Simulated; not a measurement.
# PClLu2, a composed functional: a self-consistent calculation at fixed positions

Program: an electronic-structure code (development build), plane waves with its own PAW datasets. The cell is a known structure type with other elements put in, then strained and with its atoms displaced. It was generated, and needn't be a real material.

## Input

Lengths are in Å, energies in eV and positions fractional. Keys for the starting density, mixing and convergence are left out.

```yaml
crystal:
  lattice:
    - [2.152844, 3.686381, 0.035085]
    - [-2.10495, 3.658729, 0.004474]
    - [-2.070877, 1.24769, 6.899614]
  atoms:
    - { symbol: P, position: [0.475155, 0.012218, 0.488431] }
    - { symbol: Cl, position: [0.002226, 0.978099, 0.009079] }
    - { symbol: Lu, position: [0.248047, 0.500928, 0.733431] }
    - { symbol: Lu, position: [0.771807, 0.454641, 0.253043] }
kpoints:
  mp_grid: { grid: [5, 5, 3], shift: [0.5, 0.0, 0.5] }
magnetization:
  spin_polarized: false
scf:
  occupations: { method: fermi_dirac }
  lower_state_search: "off"
hamiltonian:
  pseudopotentials: { kind: paw }
  xc: { exchange: r2scan, correlation: pbe }
basis:
  ecutwfc: 500
```

## Result

- Free energy: -31330.4588 eV per cell, -7832.6147 eV per atom (its zero depends on the PAW datasets)
- Energy extrapolated to zero smearing: -31330.4210 eV per cell
- Valence electrons: 62
- k-points at the start of the run: 38
- Spin: not polarised

Electrons near each atom are the smooth valence density's integral over a sphere (radii in Å: P 1.39, Cl 1.28, Lu 1.40). The spheres may overlap, only waves up to 11 Å⁻¹ are summed, and the values aren't ionic charges.

| Atom | Electrons |
|---|---|
| P 1 | 4.47 |
| Cl 2 | 6.25 |
| Lu 3 | 22.64 |
| Lu 4 | 22.67 |

Long-wave Fourier components of the smooth valence density, as its integral over the cell times exp(-iG·r), in electrons:

| h k l | d, Å | Re | Im |
|---|---|---|---|
| 0 0 1 | 6.907 | -1.03 | -0.79 |
| 1 0 0 | 3.658 | 4.54 | -0.64 |
| 1 1 0 | 3.609 | 4.33 | 0.51 |
| 0 1 1 | 3.603 | -1.44 | -0.19 |
| 1 1 1 | 3.473 | -30.1 | -3.79 |
| 1 0 -1 | 3.468 | -30.2 | 4.30 |
| 0 1 0 | 3.461 | -29.6 | -4.70 |
| 0 0 2 | 3.454 | -29.9 | -3.23 |
| 1 0 1 | 3.039 | 39.5 | -0.52 |
| 1 1 -1 | 2.981 | 38.9 | 1.80 |
| 0 1 2 | 2.981 | 38.4 | 7.80 |
| 1 1 2 | 2.763 | 3.46 | -0.02 |
| 0 1 -1 | 2.754 | 8.37 | 1.49 |
| 1 0 -2 | 2.738 | 3.26 | 0.06 |

This state isn't known to be the ground state.
